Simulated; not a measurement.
# Si8Ni2Ce3, PBE: a self-consistent calculation at fixed positions

Program: an electronic-structure code (development build), plane waves with its own PAW datasets. The cell is a crystal's, with a point defect. It was generated, and needn't be a real material.

## Input

Lengths are in Å, energies in eV and positions fractional. Keys for the starting density, mixing and convergence are left out.

```yaml
crystal:
  lattice:
    - [4.0503, 0.03088, 0.035238]
    - [1.927047, -13.481653, -0.229947]
    - [-0.036045, -0.079711, -4.123771]
  atoms:
    - { symbol: Si, position: [0.380478, 0.188438, 0.96763] }
    - { symbol: Si, position: [0.618729, 0.812435, 0.003937] }
    - { symbol: Si, position: [0.422827, 0.106837, 0.494689] }
    - { symbol: Si, position: [0.557839, 0.90223, 0.502082] }
    - { symbol: Si, position: [0.224541, 0.548984, 0.012658] }
    - { symbol: Ni, position: [0.761781, 0.444314, 0.028161] }
    - { symbol: Ni, position: [0.101447, 0.742623, 0.017099] }
    - { symbol: Si, position: [0.829136, 0.269981, 0.974698] }
    - { symbol: Ce, position: [0.997552, 0.998995, 0.967041] }
    - { symbol: Si, position: [0.11695, 0.810155, 0.49284] }
    - { symbol: Si, position: [0.89588, 0.187716, 0.493999] }
    - { symbol: Ce, position: [0.317735, 0.375136, 0.48979] }
    - { symbol: Ce, position: [0.696013, 0.618273, 0.485471] }
kpoints:
  mp_grid: { grid: [5, 2, 5], shift: [0.5, 0.0, 0.0] }
magnetization:
  spin_polarized: false
scf:
  occupations: { method: fermi_dirac }
  lower_state_search: "off"
hamiltonian:
  pseudopotentials: { kind: paw }
  xc: pbe
basis:
  ecutwfc: 420
```

## Result

- Free energy: -36497.4740 eV per cell, -2807.4980 eV per atom (its zero depends on the PAW datasets)
- Energy extrapolated to zero smearing: -36497.1939 eV per cell
- Valence electrons: 104
- k-points at the start of the run: 26
- Spin: not polarised

Electrons near each atom are the smooth valence density's integral over a sphere (radii in Å: Si 1.40, Ni 1.38, Ce 1.40). The spheres may overlap, only waves up to 11 Å⁻¹ are summed, and the values aren't ionic charges.

| Atom | Electrons |
|---|---|
| Si 1 | 3.87 |
| Si 2 | 3.86 |
| Si 3 | 3.86 |
| Si 4 | 3.73 |
| Si 5 | 3.42 |
| Ni 6 | 17.75 |
| Ni 7 | 18.22 |
| Si 8 | 3.93 |
| Ce 9 | 9.39 |
| Si 10 | 3.72 |
| Si 11 | 3.84 |
| Ce 12 | 9.37 |
| Ce 13 | 9.32 |

Long-wave Fourier components of the smooth valence density, as its integral over the cell times exp(-iG·r), in electrons:

| h k l | d, Å | Re | Im |
|---|---|---|---|
| 0 1 0 | 13.489 | -14.9 | 8.62 |
| 0 2 0 | 6.744 | -1.00 | 8.32 |
| 0 3 0 | 4.496 | 1.21 | -24.4 |
| 0 0 1 | 4.121 | 23.4 | -3.68 |
| 1 0 0 | 4.013 | 12.9 | 5.85 |
| 1 1 0 | 3.996 | 12.3 | -1.09 |
| 0 1 1 | 3.983 | -2.23 | 14.0 |
| 0 1 -1 | 3.901 | -5.50 | 4.12 |
| 1 -1 0 | 3.712 | -2.04 | -23.7 |
| 1 2 0 | 3.673 | -8.60 | 17.0 |
| 0 2 1 | 3.577 | 2.08 | 7.87 |
| 0 2 -1 | 3.459 | -0.83 | 7.27 |
| 0 4 0 | 3.372 | 10.6 | 14.3 |
| 1 -2 0 | 3.261 | -4.14 | 18.3 |

This state isn't known to be the ground state.
